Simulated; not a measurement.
# Hg2Eu2, PBE with spin-orbit coupling: a self-consistent calculation at fixed positions

Program: an electronic-structure code (development build), plane waves with its own PAW datasets. The cell is a known structure type with other elements put in, at an estimated volume. It was generated, and needn't be a real material.

## Input

Lengths are in Å, energies in eV and positions fractional. Keys for the starting density, mixing and convergence are left out.

```yaml
crystal:
  lattice:
    - [3.799208, 0.0, 3.799208]
    - [0.0, 3.799208, 0.0]
    - [3.799208, 0.0, -3.799208]
  atoms:
    - { symbol: Hg, position: [0.0, 0.0, 0.0] }
    - { symbol: Hg, position: [0.5, 0.0, 0.5] }
    - { symbol: Eu, position: [0.0, 0.5, 0.5], spin: 7, spin_axis: [0.70711, 0.0, -0.70711] }
    - { symbol: Eu, position: [0.5, 0.5, 0.0], spin: -7, spin_axis: [0.70711, 0.0, -0.70711] }
kpoints:
  mp_grid: { grid: [4, 5, 4], shift: [0.5, 0.0, 0.5] }
magnetization:
  noncollinear: true
  spin_orbit: true
scf:
  occupations: { method: fermi_dirac, width: 0.019 }
hamiltonian:
  pseudopotentials: { kind: paw_fr }
  xc: pbe
basis:
  ecutwfc: 420
```

## Result

- Free energy: -45262.0861 eV per cell, -11315.5215 eV per atom (its zero depends on the PAW datasets)
- Energy extrapolated to zero smearing: -45262.0837 eV per cell
- Valence electrons: 74
- k-points at the start of the run: 12
- Spin: spinor wavefunctions
- Total spin moment of the cell: about (0.0, 0.0, 0.0) μB

Electrons near each atom are the smooth valence density's integral over a sphere (radii in Å: Hg 1.40, Eu 1.40). The spheres may overlap, only waves up to 11 Å⁻¹ are summed, and the values aren't ionic charges. The spin moments are the program's own, under a smooth weight round each atom that overlaps its neighbours', so an atom can show some of a neighbour's spin and they needn't add up to the total.

| Atom | Electrons | Spin moment (x, y, z), μB |
|---|---|---|
| Hg 1 | 18.66 | 0.00, 0.00, 0.00 |
| Hg 2 | 18.66 | 0.00, 0.00, 0.00 |
| Eu 3 | 14.80 | 4.51, 0.00, -4.51 |
| Eu 4 | 14.80 | -4.51, 0.00, 4.51 |

Long-wave Fourier components of the smooth valence density, as its integral over the cell times exp(-iG·r), in electrons:

| h k l | d, Å | Re | Im |
|---|---|---|---|
| 1 0 1 | 3.799 | 6.38 | 0.00 |
| 0 1 0 | 3.799 | 6.41 | 0.00 |
| 1 0 -1 | 3.799 | 6.38 | 0.00 |
| 2 0 0 | 2.686 | 40.0 | 0.00 |
| 0 0 2 | 2.686 | 40.0 | 0.00 |
| 1 1 1 | 2.686 | 40.0 | 0.00 |
| 1 1 -1 | 2.686 | 40.0 | 0.00 |
| 1 -1 1 | 2.686 | 40.0 | 0.00 |
| 1 -1 -1 | 2.686 | 40.0 | 0.00 |
| 0 1 2 | 2.193 | 3.62 | 0.00 |
| 0 1 -2 | 2.193 | 3.62 | 0.00 |
| 2 1 0 | 2.193 | 3.61 | 0.00 |
| 2 -1 0 | 2.193 | 3.61 | 0.00 |
| 2 0 2 | 1.900 | 25.1 | 0.00 |

This state isn't known to be the ground state.
